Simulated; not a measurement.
# Tm2As2, PBE: a self-consistent calculation at fixed positions

Program: an electronic-structure code (development build), plane waves with its own PAW datasets. The cell matches entry 9008750 of the Crystallography Open Database, at 0.979 times its volume per atom.

## Input

Lengths are in Å, energies in eV and positions fractional. Keys for the starting density, mixing and convergence are left out.

```yaml
crystal:
  lattice:
    - [0.0, 2.835188, 2.835188]
    - [2.835188, 0.0, 2.835188]
    - [5.670376, 5.670376, 0.0]
  atoms:
    - { symbol: Tm, position: [0.0, 0.0, 0.0], spin: 2.0 }
    - { symbol: Tm, position: [0.0, 0.0, 0.5], spin: -2.0 }
    - { symbol: As, position: [0.5, 0.5, 0.25] }
    - { symbol: As, position: [0.5, 0.5, 0.75] }
kpoints:
  mp_grid: { grid: [6, 6, 3], shift: [0.0, 0.0, 0.0] }
magnetization:
  spin_polarized: true
scf:
  occupations: { method: tetrahedron }
hamiltonian:
  pseudopotentials: { kind: paw }
  xc: pbe
basis:
  ecutwfc: 420
```

## Result

- Free energy: -35540.2159 eV per cell, -8885.0540 eV per atom (its zero depends on the PAW datasets)
- Valence electrons: 76
- k-points at the start of the run: 16
- Spin: collinear
- Total spin moment of the cell: about 0.0 μB

Electrons near each atom are the smooth valence density's integral over a sphere (radii in Å: Tm 1.40, As 1.40). The spheres may overlap, only waves up to 11 Å⁻¹ are summed, and the values aren't ionic charges. The spin moments are the program's own, from other spheres that don't overlap.

| Atom | Electrons | Spin moment, μB |
|---|---|---|
| Tm 1 | 20.79 | 1.51 |
| Tm 2 | 20.79 | -1.51 |
| As 3 | 14.25 | 0.00 |
| As 4 | 14.25 | 0.00 |

Long-wave Fourier components of the smooth valence density, as its integral over the cell times exp(-iG·r), in electrons:

| h k l | d, Å | Re | Im |
|---|---|---|---|
| 0 0 2 | 3.274 | 11.5 | 0.00 |
| 0 1 0 | 3.274 | 11.5 | 0.00 |
| 1 0 0 | 3.274 | 11.5 | 0.00 |
| 1 1 2 | 3.274 | 11.5 | 0.00 |
| 0 1 2 | 2.835 | 49.8 | 0.00 |
| 1 0 2 | 2.835 | 49.8 | 0.00 |
| 1 1 0 | 2.835 | 49.8 | 0.00 |
| 0 1 -2 | 2.005 | 37.4 | 0.00 |
| 1 0 -2 | 2.005 | 37.4 | 0.00 |
| 1 1 4 | 2.005 | 37.4 | 0.00 |
| 1 2 2 | 2.005 | 37.4 | 0.00 |
| 1 -1 0 | 2.005 | 37.4 | 0.00 |
| 2 1 2 | 2.005 | 37.4 | 0.00 |
| 1 1 -2 | 1.710 | 7.58 | 0.00 |

This state isn't known to be the ground state. An open f shell has many self-consistent states, and a run often ends in a higher one.
